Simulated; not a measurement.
# Pb4P8Cu3Ni, a composed functional: a self-consistent calculation at fixed positions

Program: an electronic-structure code (development build), plane waves with its own PAW datasets. The cell is a crystal's, with a point defect. It was generated, and needn't be a real material.

## Input

Lengths are in Å, energies in eV and positions fractional. Keys for the starting density, mixing and convergence are left out.

```yaml
crystal:
  lattice:
    - [3.804767, -0.110856, 0.02447]
    - [-0.570714, 20.024418, -0.080413]
    - [0.018445, -0.015408, 3.876058]
  atoms:
    - { symbol: Pb, position: [0.25915, 0.121713, 0.730947] }
    - { symbol: Pb, position: [0.277883, 0.616876, 0.756422] }
    - { symbol: Pb, position: [0.756571, 0.882293, 0.247848] }
    - { symbol: Pb, position: [0.723835, 0.379656, 0.247776] }
    - { symbol: P, position: [0.27165, 0.001904, 0.239037] }
    - { symbol: P, position: [0.211871, 0.501539, 0.217962] }
    - { symbol: P, position: [0.69687, 0.00513, 0.769344] }
    - { symbol: P, position: [0.795248, 0.499456, 0.723118] }
    - { symbol: Cu, position: [0.249578, 0.243998, 0.252811] }
    - { symbol: Cu, position: [0.310952, 0.747418, 0.237615] }
    - { symbol: Cu, position: [0.781524, 0.752378, 0.762091] }
    - { symbol: Ni, position: [0.754089, 0.246578, 0.718699] }
    - { symbol: P, position: [0.260463, 0.333379, 0.766789] }
    - { symbol: P, position: [0.246234, 0.828952, 0.745901] }
    - { symbol: P, position: [0.724418, 0.671352, 0.231024] }
    - { symbol: P, position: [0.717432, 0.164783, 0.27219] }
kpoints:
  mp_grid: { grid: [5, 1, 5], shift: [0.0, 0.0, 0.0] }
magnetization:
  spin_polarized: false
scf:
  occupations: { method: gaussian, width: 0.0132 }
  lower_state_search: "off"
hamiltonian:
  pseudopotentials: { kind: paw }
  xc: { exchange: b88, correlation: pbe }
basis:
  ecutwfc: 420
```

## Result

- Free energy: -79616.0050 eV per cell, -4976.0003 eV per atom (its zero depends on the PAW datasets)
- Energy extrapolated to zero smearing: -79616.0046 eV per cell
- Valence electrons: 171
- k-points at the start of the run: 13
- Spin: not polarised

Electrons near each atom are the smooth valence density's integral over a sphere (radii in Å: Pb 1.40, P 1.39, Cu 1.40, Ni 1.38). The spheres may overlap, only waves up to 11 Å⁻¹ are summed, and the values aren't ionic charges.

| Atom | Electrons |
|---|---|
| Pb 1 | 12.09 |
| Pb 2 | 12.02 |
| Pb 3 | 11.99 |
| Pb 4 | 12.02 |
| P 5 | 4.27 |
| P 6 | 4.28 |
| P 7 | 4.28 |
| P 8 | 4.28 |
| Cu 9 | 18.58 |
| Cu 10 | 18.69 |
| Cu 11 | 18.69 |
| Ni 12 | 17.54 |
| P 13 | 4.47 |
| P 14 | 4.57 |
| P 15 | 4.60 |
| P 16 | 4.58 |

Long-wave Fourier components of the smooth valence density, as its integral over the cell times exp(-iG·r), in electrons:

| h k l | d, Å | Re | Im |
|---|---|---|---|
| 0 1 0 | 19.999 | 1.00 | 0.52 |
| 0 2 0 | 9.999 | -60.3 | -2.70 |
| 0 3 0 | 6.666 | -3.43 | -1.33 |
| 0 4 0 | 5.000 | 31.5 | 3.44 |
| 0 5 0 | 4.000 | 4.75 | 3.04 |
| 0 0 1 | 3.876 | -0.50 | -1.29 |
| 0 1 -1 | 3.810 | -0.15 | 7.24 |
| 1 0 0 | 3.800 | -6.56 | -0.35 |
| 0 1 1 | 3.800 | -2.31 | 6.71 |
| 1 -1 0 | 3.773 | 1.84 | 2.85 |
| 1 1 0 | 3.694 | -2.13 | -1.84 |
| 0 2 -1 | 3.623 | -23.9 | 0.19 |
| 1 -2 0 | 3.622 | 30.7 | -1.86 |
| 0 2 1 | 3.605 | 26.3 | 2.34 |

This state isn't known to be the ground state.
